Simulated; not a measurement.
# B2Os3Lu, a composed functional: a self-consistent calculation at fixed positions

Program: an electronic-structure code (development build), plane waves with its own PAW datasets. The cell is strained, with displaced atoms. It was generated, and needn't be a real material.

## Input

Lengths are in Å, energies in eV and positions fractional. Keys for the starting density, mixing and convergence are left out.

```yaml
crystal:
  lattice:
    - [5.454506, 0.048241, 0.04734]
    - [-2.685475, 4.715077, -0.085342]
    - [0.02659, -0.039999, 3.017205]
  atoms:
    - { symbol: B, position: [0.330071, 0.675496, 0.007698] }
    - { symbol: B, position: [0.608543, 0.333877, 0.090901] }
    - { symbol: Os, position: [0.530984, 0.051129, 0.525519], spin: 2.0 }
    - { symbol: Os, position: [0.553237, 0.515784, 0.5282], spin: 2.0 }
    - { symbol: Os, position: [0.948026, 0.488855, 0.476736], spin: 2.0 }
    - { symbol: Lu, position: [0.982742, 0.009619, 0.033391] }
kpoints:
  mp_grid: { grid: [2, 2, 4], shift: [0, 0, 0] }
magnetization:
  spin_polarized: true
scf:
  occupations: { method: gaussian, width: 0.0117 }
hamiltonian:
  pseudopotentials: { kind: paw }
  xc:
    exchange: hjs_pbesol
    correlation: pbesol
    exx: { coeff: 0.187, omega: 0.244 }
basis:
  ecutwfc: 420
```

## Result

The hybrid ran on the mesh above. Its free energy and density were then corrected to a 4×4×6 mesh, by adding the change that a PBEsol run showed between the two meshes.

- Free energy: -48771.6293 eV per cell, -8128.6049 eV per atom (its zero depends on the PAW datasets)
- Valence electrons: 79
- k-points at the start of the run: 12
- Spin: collinear, with every site's spin moment under 0.01 μB

Electrons near each atom are the smooth valence density's integral over a sphere (radii in Å: B 1.15, Os 1.40, Lu 1.40). The spheres may overlap, only waves up to 11 Å⁻¹ are summed, and the values aren't ionic charges.

| Atom | Electrons |
|---|---|
| B 1 | 2.83 |
| B 2 | 4.63 |
| Os 3 | 15.59 |
| Os 4 | 16.01 |
| Os 5 | 15.62 |
| Lu 6 | 23.01 |

Long-wave Fourier components of the smooth valence density, as its integral over the cell times exp(-iG·r), in electrons:

| h k l | d, Å | Re | Im |
|---|---|---|---|
| 1 0 0 | 4.763 | 5.77 | 12.5 |
| 0 1 0 | 4.737 | 5.78 | -4.89 |
| 1 -1 0 | 4.690 | 6.74 | -4.58 |
| 0 0 1 | 3.016 | -7.70 | -2.80 |
| 1 1 0 | 2.755 | 11.2 | -1.34 |
| 2 -1 0 | 2.727 | 11.9 | 4.80 |
| 1 -2 0 | 2.712 | 10.4 | 3.38 |
| 0 1 -1 | 2.575 | 22.7 | 3.34 |
| 1 -1 1 | 2.570 | 21.8 | 5.27 |
| 1 0 1 | 2.551 | 21.5 | -11.2 |
| 1 0 -1 | 2.546 | 20.6 | 1.12 |
| 0 1 1 | 2.514 | 21.1 | -0.56 |
| 1 -1 -1 | 2.505 | 21.1 | 8.81 |
| 2 0 0 | 2.382 | 31.0 | 0.27 |

This state isn't known to be the ground state.
